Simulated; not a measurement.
# NbS2, CAM-B3LYP: a self-consistent calculation at fixed positions

Program: an electronic-structure code (development build), plane waves with its own PAW datasets. The cell matches entry 1540868 of the Crystallography Open Database, at 1.019 times its volume per atom.

## Input

Lengths are in Å, energies in eV and positions fractional. Keys for the starting density, mixing and convergence are left out.

```yaml
crystal:
  lattice:
    - [1.66650395, 2.84845377, 0.0]
    - [1.66650395, -2.84845377, 0.0]
    - [1.18357003, 0.0, -22.35982369]
  atoms:
    - { symbol: Nb, position: [0.9284, 0.0716, 0.0], spin: 1.0 }
    - { symbol: S, position: [0.2895, 0.7617, 0.92891] }
    - { symbol: S, position: [0.2383, 0.7105, 0.07109] }
kpoints:
  mp_grid: { grid: [6, 6, 1], shift: [0, 0, 0] }
magnetization:
  spin_polarized: true
scf:
  occupations: { method: fermi_dirac, width: 0.0207 }
hamiltonian:
  pseudopotentials: { kind: paw }
  xc: cam_b3lyp
basis:
  ecutwfc: 420
```

## Result

- Free energy: -6384.2975 eV per cell, -2128.0992 eV per atom (its zero depends on the PAW datasets)
- Energy extrapolated to zero smearing: -6384.2975 eV per cell
- Valence electrons: 25
- k-points at the start of the run: 13
- Spin: collinear
- Total spin moment of the cell: about 1.0 μB

Electrons near each atom are the smooth valence density's integral over a sphere (radii in Å: Nb 1.40, S 1.32). The spheres may overlap, only waves up to 11 Å⁻¹ are summed, and the values aren't ionic charges. The spin moments are the program's own, from other spheres that don't overlap.

| Atom | Electrons | Spin moment, μB |
|---|---|---|
| Nb 1 | 11.38 | 0.57 |
| S 2 | 5.46 | 0.00 |
| S 3 | 5.46 | 0.00 |

Long-wave Fourier components of the smooth valence density, as the integral over the cell of the density times exp(-iG·r), in electrons:

| h k l | d, Å | Re | Im |
|---|---|---|---|
| 0 0 1 | 22.360 | 23.5 | 0.00 |
| 0 0 2 | 11.180 | 19.3 | 0.00 |
| 0 0 3 | 7.453 | 13.8 | 0.00 |
| 0 0 4 | 5.590 | 8.34 | 0.00 |
| 0 0 5 | 4.472 | 4.22 | 0.00 |
| 0 0 6 | 3.727 | 1.93 | 0.00 |
| 0 0 7 | 3.194 | 1.33 | 0.00 |
| 0 1 0 | 2.874 | 5.35 | 2.10 |
| 1 0 0 | 2.874 | 5.35 | -2.10 |
| 0 1 1 | 2.867 | 5.35 | 1.95 |
| 1 0 1 | 2.867 | 5.35 | -1.95 |
| 1 -1 0 | 2.849 | -0.86 | 5.82 |
| 0 1 -1 | 2.834 | 5.33 | 1.24 |
| 1 0 -1 | 2.834 | 5.33 | -1.24 |

This state isn't known to be the ground state.
